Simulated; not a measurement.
# Fe4B4Gd2, r2SCAN: a self-consistent calculation at fixed positions

Program: an electronic-structure code (development build), plane waves with its own PAW datasets. The cell is disordered. It was generated, and needn't be a real material.

## Input

Lengths are in Å, energies in eV and positions fractional. Keys for the starting density, mixing and convergence are left out.

```yaml
crystal:
  lattice:
    - [5.567429, -0.39752, -0.254344]
    - [0.139485, 4.855565, 0.213622]
    - [-0.019179, -0.151044, 4.647862]
  atoms:
    - { symbol: Fe, position: [0.383585, 0.862969, 0.132357] }
    - { symbol: Fe, position: [0.211658, 0.154308, 0.490335] }
    - { symbol: Fe, position: [0.370974, 0.3898, 0.104974] }
    - { symbol: Fe, position: [0.046303, 0.722917, 0.36178] }
    - { symbol: B, position: [0.469561, 0.975461, 0.728833] }
    - { symbol: B, position: [0.77149, 0.90886, 0.781933] }
    - { symbol: B, position: [0.017081, 0.987998, 0.01911] }
    - { symbol: B, position: [0.551287, 0.639413, 0.826455] }
    - { symbol: Gd, position: [0.74585, 0.168594, 0.35028] }
    - { symbol: Gd, position: [0.955437, 0.482221, 0.855523] }
kpoints:
  mp_grid: { grid: [3, 4, 4], shift: [0.5, 0.5, 0.0] }
magnetization:
  spin_polarized: false
scf:
  occupations: { method: fermi_dirac }
  lower_state_search: standard
hamiltonian:
  pseudopotentials: { kind: paw }
  xc: r2scan
basis:
  ecutwfc: 500
```

## Result

- Free energy: -37237.9165 eV per cell, -3723.7917 eV per atom (its zero depends on the PAW datasets)
- Energy extrapolated to zero smearing: -37237.6610 eV per cell
- Valence electrons: 112
- k-points at the start of the run: 24
- Spin: not polarised

Electrons near each atom are the smooth valence density's integral over a sphere (radii in Å: Fe 1.40, B 1.15, Gd 1.40). The spheres may overlap, only waves up to 11 Å⁻¹ are summed, and the values aren't ionic charges.

| Atom | Electrons |
|---|---|
| Fe 1 | 16.33 |
| Fe 2 | 16.03 |
| Fe 3 | 16.05 |
| Fe 4 | 16.05 |
| B 5 | 3.13 |
| B 6 | 3.26 |
| B 7 | 2.98 |
| B 8 | 3.05 |
| Gd 9 | 16.33 |
| Gd 10 | 16.35 |

Long-wave Fourier components of the smooth valence density, as its integral over the cell times exp(-iG·r), in electrons:

| h k l | d, Å | Re | Im |
|---|---|---|---|
| 1 0 0 | 5.576 | 8.72 | -16.5 |
| 0 1 0 | 4.857 | 1.59 | -6.61 |
| 0 0 1 | 4.645 | 1.24 | -24.3 |
| 1 -1 0 | 3.745 | -14.2 | -7.15 |
| 1 0 -1 | 3.654 | -5.17 | -12.1 |
| 1 1 0 | 3.585 | -6.52 | 4.08 |
| 1 0 1 | 3.489 | -25.2 | 6.04 |
| 0 1 1 | 3.373 | -15.7 | -2.32 |
| 0 1 -1 | 3.342 | -18.1 | 19.1 |
| 1 -1 -1 | 2.972 | -2.22 | 4.63 |
| 1 1 -1 | 2.871 | -16.1 | 13.9 |
| 1 -1 1 | 2.862 | -7.05 | 13.1 |
| 1 1 1 | 2.807 | 12.0 | -20.0 |
| 2 0 0 | 2.788 | 0.76 | 15.4 |

This state isn't known to be the ground state.
